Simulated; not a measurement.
# Ge4O2K4Pb4, PBE: a self-consistent calculation at fixed positions

Program: an electronic-structure code (development build), plane waves with its own PAW datasets. The cell is a slab in vacuum. It was generated, and needn't be a real material.

## Input

Lengths are in Å, energies in eV and positions fractional. Keys for the starting density, mixing and convergence are left out.

```yaml
crystal:
  lattice:
    - [5.521579, 0.0, 0.0]
    - [0.134031, 7.611134, 0.0]
    - [0.0, 0.0, 25.3623461]
  atoms:
    - { symbol: Ge, position: [0.092739, 0.270996, 0.33551622] }
    - { symbol: Ge, position: [0.582348, 0.249728, 0.53084291] }
    - { symbol: Ge, position: [0.089419, 0.71769, 0.33564969] }
    - { symbol: Ge, position: [0.594218, 0.696894, 0.52971641] }
    - { symbol: O, position: [0.075114, 0.497863, 0.3351425] }
    - { symbol: O, position: [0.583891, 0.473201, 0.53031436] }
    - { symbol: K, position: [0.582762, 0.490326, 0.39786493] }
    - { symbol: K, position: [0.098469, 0.468527, 0.59419622] }
    - { symbol: K, position: [0.087206, 0.482336, 0.46496077] }
    - { symbol: K, position: [0.594114, 0.465457, 0.65960943] }
    - { symbol: Pb, position: [0.583314, 0.991324, 0.40114921] }
    - { symbol: Pb, position: [0.078888, 0.967846, 0.5970872] }
    - { symbol: Pb, position: [0.090222, 0.975226, 0.46768536] }
    - { symbol: Pb, position: [0.585747, 0.963798, 0.6648575] }
kpoints:
  mp_grid: { grid: [3, 3, 1], shift: [0.5, 0.0, 0.0] }
magnetization:
  spin_polarized: false
scf:
  occupations: { method: gaussian, width: 0.0258 }
  lower_state_search: "off"
hamiltonian:
  pseudopotentials: { kind: paw }
  xc: pbe
efield:
  axis: 3
  dipole_correction: true
  amplitude: -0.179
basis:
  ecutwfc: 420
```

## Result

- Free energy: -72085.4832 eV per cell, -5148.9631 eV per atom (its zero depends on the PAW datasets)
- Energy extrapolated to zero smearing: -72085.4800 eV per cell
- Valence electrons: 160
- k-points at the start of the run: 5
- Spin: not polarised

Electrons near each atom are the smooth valence density's integral over a sphere (radii in Å: Ge 1.40, O 0.95, K 1.40, Pb 1.40). The spheres may overlap, only waves up to 11 Å⁻¹ are summed, and the values aren't ionic charges.

| Atom | Electrons |
|---|---|
| Ge 1 | 13.18 |
| Ge 2 | 13.32 |
| Ge 3 | 13.35 |
| Ge 4 | 13.32 |
| O 5 | 5.87 |
| O 6 | 5.89 |
| K 7 | 7.84 |
| K 8 | 7.85 |
| K 9 | 7.86 |
| K 10 | 7.83 |
| Pb 11 | 11.89 |
| Pb 12 | 11.93 |
| Pb 13 | 11.92 |
| Pb 14 | 11.91 |

Long-wave Fourier components of the smooth valence density, as its integral over the cell times exp(-iG·r), in electrons:

| h k l | d, Å | Re | Im |
|---|---|---|---|
| 0 0 1 | 25.362 | -122 | -8.39 |
| 0 0 2 | 12.681 | 39.7 | 6.52 |
| 0 0 3 | 8.454 | 20.3 | 5.81 |
| 0 1 0 | 7.611 | -1.39 | 1.49 |
| 0 1 1 | 7.290 | -0.39 | 9.38 |
| 0 1 -1 | 7.290 | 1.82 | -10.9 |
| 0 1 2 | 6.526 | 0.81 | -7.93 |
| 0 1 -2 | 6.526 | -0.55 | 6.60 |
| 0 0 4 | 6.341 | -23.1 | -18.4 |
| 0 1 3 | 5.657 | 2.39 | -6.10 |
| 0 1 -3 | 5.657 | 0.15 | 9.16 |
| 1 0 0 | 5.521 | -0.26 | -0.45 |
| 1 0 1 | 5.394 | -11.1 | -27.2 |
| 1 0 -1 | 5.394 | 20.7 | 22.4 |

This state isn't known to be the ground state.
